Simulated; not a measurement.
# Bi4Fe4O12, PBE +U: a self-consistent calculation at fixed positions

Program: an electronic-structure code (development build), plane waves with its own PAW datasets. The cell matches entry 2102917 of the Crystallography Open Database, at 1.036 times its volume per atom.

## Input

Lengths are in Å, energies in eV and positions fractional. Keys for the starting density, mixing and convergence are left out.

```yaml
crystal:
  lattice:
    - [0.0, 3.27851978, 9.42540535]
    - [-2.8392816, -1.63924977, 9.42540535]
    - [2.8392816, -1.63924977, 9.42540535]
  atoms:
    - { symbol: Bi, position: [0.0, 0.0, 0.0] }
    - { symbol: Bi, position: [0.5, 0.5, 0.5] }
    - { symbol: Bi, position: [0.25, 0.25, 0.25] }
    - { symbol: Bi, position: [0.75, 0.75, 0.75] }
    - { symbol: Fe, position: [0.11118, 0.11118, 0.11118] }
    - { symbol: Fe, position: [0.61118, 0.61118, 0.61118] }
    - { symbol: Fe, position: [0.36118, 0.36118, 0.36118] }
    - { symbol: Fe, position: [0.86118, 0.86118, 0.86118] }
    - { symbol: O, position: [0.49397, 0.02827, 0.90927] }
    - { symbol: O, position: [0.99397, 0.52827, 0.40927] }
    - { symbol: O, position: [0.40927, 0.99397, 0.52827] }
    - { symbol: O, position: [0.90927, 0.49397, 0.02827] }
    - { symbol: O, position: [0.02827, 0.90927, 0.49397] }
    - { symbol: O, position: [0.52827, 0.40927, 0.99397] }
    - { symbol: O, position: [0.27827, 0.74397, 0.15927] }
    - { symbol: O, position: [0.77827, 0.24397, 0.65927] }
    - { symbol: O, position: [0.24397, 0.65927, 0.77827] }
    - { symbol: O, position: [0.74397, 0.15927, 0.27827] }
    - { symbol: O, position: [0.15927, 0.27827, 0.74397] }
    - { symbol: O, position: [0.65927, 0.77827, 0.24397] }
kpoints:
  mp_grid: { grid: [4, 4, 4], shift: [0.5, 0.5, 0.5] }
magnetization:
  spin_polarized: true
scf:
  occupations: { method: fermi_dirac }
hamiltonian:
  pseudopotentials: { kind: paw }
  xc: pbe
  hubbard:
    projectors: all-electron-ortho-atomic
    sites: [{ species: Fe, l: d, u: 6.19, j: 0.73 }]
basis:
  ecutwfc: 420
```

## Result

- Free energy: -74303.2483 eV per cell, -3715.1624 eV per atom (its zero depends on the PAW datasets)
- Energy extrapolated to zero smearing: -74303.2483 eV per cell
- Valence electrons: 196
- k-points at the start of the run: 32 (the crystal's symmetry wasn't imposed)
- Spin: collinear
- Total spin moment of the cell: about 0.0 μB

Electrons near each atom are the smooth valence density's integral over a sphere (radii in Å: Bi 1.40, Fe 1.40, O 0.95). The spheres may overlap, only waves up to 11 Å⁻¹ are summed, and the values aren't ionic charges. The spin moments are the program's own, from other spheres that don't overlap.

| Atom | Electrons | Spin moment, μB |
|---|---|---|
| Bi 1 | 12.56 | 0.00 |
| Bi 2 | 12.56 | 0.00 |
| Bi 3 | 12.56 | 0.00 |
| Bi 4 | 12.56 | 0.00 |
| Fe 5 | 15.57 | -3.88 |
| Fe 6 | 15.57 | -3.88 |
| Fe 7 | 15.57 | 3.88 |
| Fe 8 | 15.57 | 3.88 |
| O 9 | 5.65 | -0.04 |
| O 10 | 5.65 | -0.04 |
| O 11 | 5.65 | -0.04 |
| O 12 | 5.65 | -0.04 |
| O 13 | 5.65 | -0.04 |
| O 14 | 5.65 | -0.04 |
| O 15 | 5.65 | 0.04 |
| O 16 | 5.65 | 0.04 |
| O 17 | 5.65 | 0.04 |
| O 18 | 5.65 | 0.04 |
| O 19 | 5.65 | 0.04 |
| O 20 | 5.65 | 0.04 |

Long-wave Fourier components of the smooth valence density, as its integral over the cell times exp(-iG·r), in electrons:

| h k l | d, Å | Re | Im |
|---|---|---|---|
| 1 1 2 | 4.037 | -20.6 | -30.6 |
| 1 2 1 | 4.037 | -20.6 | -30.6 |
| 2 1 1 | 4.037 | -20.6 | -30.6 |
| 3 3 2 | 2.870 | 53.8 | 15.7 |
| 3 2 3 | 2.870 | 53.8 | 15.7 |
| 2 3 3 | 2.870 | 53.8 | 15.7 |
| 0 1 -1 | 2.839 | 53.4 | 0.00 |
| 1 0 -1 | 2.839 | 53.4 | 0.00 |
| 1 -1 0 | 2.839 | 53.4 | 0.00 |
| 2 3 1 | 2.432 | 16.3 | -13.9 |
| 2 1 3 | 2.432 | -16.3 | 13.9 |
| 3 1 2 | 2.432 | 16.3 | -13.9 |
| 3 2 1 | 2.432 | -16.3 | 13.9 |
| 1 2 3 | 2.432 | 16.3 | -13.9 |

This state isn't known to be the ground state.
